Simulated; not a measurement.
# Ca2H2Br2, HSE06: a self-consistent calculation at fixed positions

Program: an electronic-structure code (development build), plane waves with its own PAW datasets. The cell is strained, with displaced atoms. It was generated, and needn't be a real material.

## Input

Lengths are in Å, energies in eV and positions fractional. Keys for the starting density, mixing and convergence are left out.

```yaml
crystal:
  lattice:
    - [3.846341, -0.004123, -0.001582]
    - [-0.004123, 3.848105, -0.004277]
    - [-0.003245, -0.00877, 7.871859]
  atoms:
    - { symbol: Ca, position: [0.984355, 0.502682, 0.146915] }
    - { symbol: Ca, position: [0.500162, 0.002367, 0.86066] }
    - { symbol: H, position: [0.004531, 0.005279, 0.002691] }
    - { symbol: H, position: [0.487878, 0.504785, 0.999335] }
    - { symbol: Br, position: [0.992869, 0.502262, 0.665618] }
    - { symbol: Br, position: [0.505829, 0.007229, 0.326405] }
kpoints:
  mp_grid: { grid: [3, 3, 2], shift: [0, 0, 0] }
magnetization:
  spin_polarized: false
scf:
  occupations: { method: fermi_dirac }
hamiltonian:
  pseudopotentials: { kind: paw }
  xc: hse06
basis:
  ecutwfc: 420
```

## Result

The hybrid ran on the mesh above. Its free energy and density were then corrected to a 5×5×3 mesh, by adding the change that a PBE run showed between the two meshes.

- Free energy: -9245.4782 eV per cell, -1540.9130 eV per atom (its zero depends on the PAW datasets)
- Valence electrons: 36
- k-points at the start of the run: 10
- Spin: not polarised

Electrons near each atom are the smooth valence density's integral over a sphere (radii in Å: Ca 1.40, H 0.66, Br 1.40). The spheres may overlap, only waves up to 11 Å⁻¹ are summed, and the values aren't ionic charges.

| Atom | Electrons |
|---|---|
| Ca 1 | 8.42 |
| Ca 2 | 8.42 |
| H 3 | 0.70 |
| H 4 | 0.70 |
| Br 5 | 6.12 |
| Br 6 | 6.13 |

Long-wave Fourier components of the smooth valence density, as its integral over the cell times exp(-iG·r), in electrons:

| h k l | d, Å | Re | Im |
|---|---|---|---|
| 0 0 1 | 7.872 | 7.01 | -0.41 |
| 0 0 2 | 3.936 | -5.68 | -0.13 |
| 0 1 0 | 3.848 | -0.01 | -0.12 |
| 1 0 0 | 3.846 | -0.03 | 0.91 |
| 0 1 -1 | 3.460 | 0.44 | -3.22 |
| 1 0 -1 | 3.457 | -0.87 | 3.42 |
| 1 0 1 | 3.455 | 0.06 | -3.15 |
| 0 1 1 | 3.454 | 0.35 | 3.32 |
| 0 1 -2 | 2.755 | 0.00 | -14.1 |
| 1 0 -2 | 2.752 | -0.78 | 13.9 |
| 1 0 2 | 2.750 | 0.23 | -14.5 |
| 0 1 2 | 2.748 | 0.56 | 14.2 |
| 1 -1 0 | 2.723 | -13.3 | -0.73 |
| 1 1 0 | 2.717 | -13.3 | -0.23 |

This state isn't known to be the ground state.
